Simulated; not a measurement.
# Na2S, r2SCAN: a self-consistent calculation at fixed positions

Program: an electronic-structure code (development build), plane waves with its own PAW datasets. The cell is a known structure type with other elements put in, at an estimated volume. It was generated, and needn't be a real material.

## Input

Lengths are in Å, energies in eV and positions fractional. Keys for the starting density, mixing and convergence are left out.

```yaml
crystal:
  lattice:
    - [0.0, 3.297909, 3.297909]
    - [3.297909, 0.0, 3.297909]
    - [3.297909, 3.297909, 0.0]
  atoms:
    - { symbol: Na, position: [0.25, 0.25, 0.25] }
    - { symbol: Na, position: [0.75, 0.75, 0.75] }
    - { symbol: S, position: [0.0, 0.0, 0.0] }
kpoints:
  mp_grid: { grid: [5, 5, 5], shift: [0.0, 0.0, 0.0] }
magnetization:
  spin_polarized: false
scf:
  occupations: { method: fermi_dirac }
  lower_state_search: "off"
hamiltonian:
  pseudopotentials: { kind: paw }
  xc: r2scan
basis:
  ecutwfc: 500
```

## Result

- Free energy: -3886.8555 eV per cell, -1295.6185 eV per atom (its zero depends on the PAW datasets)
- Energy extrapolated to zero smearing: -3886.8555 eV per cell
- Valence electrons: 24
- k-points at the start of the run: 10
- Spin: not polarised

Electrons near each atom are the smooth valence density's integral over a sphere (radii in Å: Na 1.40, S 1.32). The spheres may overlap, only waves up to 11 Å⁻¹ are summed, and the values aren't ionic charges.

| Atom | Electrons |
|---|---|
| Na 1 | 8.28 |
| Na 2 | 8.28 |
| S 3 | 5.32 |

Long-wave Fourier components of the smooth valence density, as its integral over the cell times exp(-iG·r), in electrons:

| h k l | d, Å | Re | Im |
|---|---|---|---|
| 0 1 0 | 3.808 | 3.84 | 0.00 |
| 1 0 0 | 3.808 | 3.84 | 0.00 |
| 0 0 1 | 3.808 | 3.84 | 0.00 |
| 1 1 1 | 3.808 | 3.84 | 0.00 |
| 0 1 1 | 3.298 | -10.7 | 0.00 |
| 1 0 1 | 3.298 | -10.7 | 0.00 |
| 1 1 0 | 3.298 | -10.7 | 0.00 |
| 0 1 -1 | 2.332 | 13.2 | 0.00 |
| 1 0 -1 | 2.332 | 13.2 | 0.00 |
| 1 2 1 | 2.332 | 13.2 | 0.00 |
| 1 -1 0 | 2.332 | 13.2 | 0.00 |
| 2 1 1 | 2.332 | 13.2 | 0.00 |
| 1 1 2 | 2.332 | 13.2 | 0.00 |
| 0 2 1 | 1.989 | 0.67 | 0.00 |

This state isn't known to be the ground state.
